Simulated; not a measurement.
# SmAs, a composed functional: a self-consistent calculation at fixed positions

Program: an electronic-structure code (development build), plane waves with its own PAW datasets. The cell is a known structure type with other elements put in, at an estimated volume. It was generated, and needn't be a real material.

## Input

Lengths are in Å, energies in eV and positions fractional. Keys for the starting density, mixing and convergence are left out.

```yaml
crystal:
  lattice:
    - [0.0, 2.961389, 2.961389]
    - [2.961389, 0.0, 2.961389]
    - [2.961389, 2.961389, 0.0]
  atoms:
    - { symbol: Sm, position: [0.0, 0.0, 0.0] }
    - { symbol: As, position: [0.25, 0.25, 0.25] }
kpoints:
  mp_grid: { grid: [5, 5, 5], shift: [0.0, 0.0, 0.0] }
magnetization:
  spin_polarized: false
scf:
  occupations: { method: fermi_dirac }
  lower_state_search: standard
hamiltonian:
  pseudopotentials: { kind: paw }
  xc: { exchange: r2scan, correlation: pbe }
basis:
  ecutwfc: 500
```

## Result

- Free energy: -13117.1216 eV per cell, -6558.5608 eV per atom (its zero depends on the PAW datasets)
- Energy extrapolated to zero smearing: -13117.0127 eV per cell
- Valence electrons: 31
- k-points at the start of the run: 63 (the crystal's symmetry wasn't imposed)
- Spin: not polarised

Electrons near each atom are the smooth valence density's integral over a sphere (radii in Å: Sm 1.40, As 1.40). The spheres may overlap, only waves up to 11 Å⁻¹ are summed, and the values aren't ionic charges.

| Atom | Electrons |
|---|---|
| Sm 1 | 14.01 |
| As 2 | 14.68 |

Long-wave Fourier components of the smooth valence density, as its integral over the cell times exp(-iG·r), in electrons:

| h k l | d, Å | Re | Im |
|---|---|---|---|
| 0 0 1 | 3.420 | 9.67 | -11.1 |
| 0 1 0 | 3.420 | 9.68 | -11.1 |
| 1 0 0 | 3.420 | 9.67 | -11.1 |
| 1 1 1 | 3.420 | 9.67 | 11.1 |
| 0 1 1 | 2.961 | -1.49 | 0.01 |
| 1 0 1 | 2.961 | -1.49 | -0.01 |
| 1 1 0 | 2.961 | -1.49 | 0.01 |
| 0 1 -1 | 2.094 | 13.0 | -0.01 |
| 1 0 -1 | 2.094 | 12.9 | 0.00 |
| 1 1 2 | 2.094 | 12.9 | 0.00 |
| 1 2 1 | 2.094 | 13.0 | -0.01 |
| 1 -1 0 | 2.094 | 13.0 | 0.01 |
| 2 1 1 | 2.094 | 12.9 | 0.00 |
| 0 1 2 | 1.786 | 4.02 | 6.25 |

This state isn't known to be the ground state.
